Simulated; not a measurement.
# CeSi2Cr2C, PBE: a self-consistent calculation at fixed positions

Program: an electronic-structure code (development build), plane waves with its own PAW datasets. The cell is strained, with displaced atoms. It was generated, and needn't be a real material.

## Input

Lengths are in Å, energies in eV and positions fractional. Keys for the starting density, mixing and convergence are left out.

```yaml
crystal:
  lattice:
    - [3.885993, 0.101238, 0.20442]
    - [0.101238, 4.021936, -0.16156]
    - [0.26925, -0.212798, 5.390017]
  atoms:
    - { symbol: Ce, position: [0.048338, 0.011947, 0.022638] }
    - { symbol: Si, position: [0.498044, 0.518405, 0.204394] }
    - { symbol: Si, position: [0.491076, 0.491523, 0.786261] }
    - { symbol: Cr, position: [0.97082, 0.487632, 0.486247] }
    - { symbol: Cr, position: [0.503548, 0.948887, 0.549623] }
    - { symbol: C, position: [0.952616, 0.98966, 0.527468] }
kpoints:
  mp_grid: { grid: [5, 5, 4], shift: [0.0, 0.0, 0.0] }
magnetization:
  spin_polarized: false
scf:
  occupations: { method: fermi_dirac, width: 0.0223 }
  lower_state_search: "off"
hamiltonian:
  pseudopotentials: { kind: paw }
  xc: pbe
basis:
  ecutwfc: 420
```

## Result

- Free energy: -14854.7910 eV per cell, -2475.7985 eV per atom (its zero depends on the PAW datasets)
- Energy extrapolated to zero smearing: -14854.7826 eV per cell
- Valence electrons: 52
- k-points at the start of the run: 51
- Spin: not polarised

Electrons near each atom are the smooth valence density's integral over a sphere (radii in Å: Ce 1.40, Si 1.40, Cr 1.40, C 1.06). The spheres may overlap, only waves up to 11 Å⁻¹ are summed, and the values aren't ionic charges.

| Atom | Electrons |
|---|---|
| Ce 1 | 9.51 |
| Si 2 | 3.77 |
| Si 3 | 3.90 |
| Cr 4 | 14.02 |
| Cr 5 | 14.33 |
| C 6 | 4.02 |

Long-wave Fourier components of the smooth valence density, as its integral over the cell times exp(-iG·r), in electrons:

| h k l | d, Å | Re | Im |
|---|---|---|---|
| 0 0 1 | 5.354 | -17.1 | 2.07 |
| 0 1 0 | 4.008 | 5.24 | 2.47 |
| 1 0 0 | 3.866 | 5.03 | 0.98 |
| 0 1 -1 | 3.345 | 3.91 | -6.32 |
| 1 0 1 | 3.304 | 1.40 | -8.77 |
| 0 1 1 | 3.087 | 1.68 | 0.71 |
| 1 0 -1 | 2.989 | 1.42 | -0.06 |
| 1 1 0 | 2.866 | -9.65 | -5.83 |
| 1 -1 0 | 2.706 | -9.71 | 1.84 |
| 0 0 2 | 2.677 | 19.6 | -5.38 |
| 1 -1 1 | 2.553 | 16.2 | -4.76 |
| 1 1 1 | 2.546 | 17.2 | 0.74 |
| 1 1 -1 | 2.508 | 16.6 | 4.42 |
| 1 0 2 | 2.318 | 5.42 | 5.94 |

This state isn't known to be the ground state.
